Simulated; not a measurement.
# Ge2Nd, a composed functional: a self-consistent calculation at fixed positions

Program: an electronic-structure code (development build), plane waves with its own PAW datasets. The cell is a known structure type with other elements put in, at an estimated volume. It was generated, and needn't be a real material.

## Input

Lengths are in Å, energies in eV and positions fractional. Keys for the starting density, mixing and convergence are left out.

```yaml
crystal:
  lattice:
    - [4.409937, 0.0, 0.0]
    - [-2.204969, 3.819121, 0.0]
    - [0.0, 0.0, 4.200439]
  atoms:
    - { symbol: Ge, position: [0.3333, 0.6667, 0.5] }
    - { symbol: Ge, position: [0.6666, 0.3333, 0.5] }
    - { symbol: Nd, position: [0.0, 0.0, 0.0] }
kpoints:
  mp_grid: { grid: [3, 3, 3], shift: [0, 0, 0] }
magnetization:
  spin_polarized: false
scf:
  occupations: { method: fermi_dirac }
hamiltonian:
  pseudopotentials: { kind: paw }
  xc:
    exchange: hjs_pbesol
    correlation: pbesol
    exx: { coeff: 0.203, omega: 0.239 }
basis:
  ecutwfc: 420
```

## Result

The hybrid ran on the mesh above. Its free energy and density were then corrected to a 5×5×4 mesh, by adding the change that a PBEsol run showed between the two meshes.

- Free energy: -15784.4902 eV per cell, -5261.4967 eV per atom (its zero depends on the PAW datasets)
- Valence electrons: 42
- Spin: not polarised

Electrons near each atom are the smooth valence density's integral over a sphere (radii in Å: Ge 1.40, Nd 1.40). The spheres may overlap, only waves up to 11 Å⁻¹ are summed, and the values aren't ionic charges.

| Atom | Electrons |
|---|---|
| Ge 1 | 13.06 |
| Ge 2 | 13.06 |
| Nd 3 | 11.47 |

Long-wave Fourier components of the smooth valence density, as the integral over the cell of the density times exp(-iG·r), in electrons:

| h k l | d, Å | Re | Im |
|---|---|---|---|
| 0 0 1 | 4.200 | -13.5 | 0.00 |
| 0 1 0 | 3.819 | -2.53 | 0.00 |
| 1 -1 0 | 3.819 | -2.55 | 0.00 |
| 1 0 0 | 3.819 | -2.55 | 0.00 |
| 0 1 1 | 2.826 | 15.3 | 0.00 |
| 0 1 -1 | 2.826 | 15.3 | 0.00 |
| 1 0 1 | 2.826 | 15.3 | 0.00 |
| 1 0 -1 | 2.826 | 15.3 | 0.00 |
| 1 -1 1 | 2.826 | 15.3 | 0.00 |
| 1 -1 -1 | 2.826 | 15.3 | 0.00 |
| 1 1 0 | 2.205 | 19.8 | 0.00 |
| 1 -2 0 | 2.205 | 19.7 | 0.00 |
| 2 -1 0 | 2.205 | 19.8 | 0.01 |
| 0 0 2 | 2.100 | 18.6 | 0.00 |

A later search on this cell and these settings reached a state 139 meV per atom lower, so the state above isn't the ground state. Spin polarisation was switched off, and a magnetic state may lie much lower.
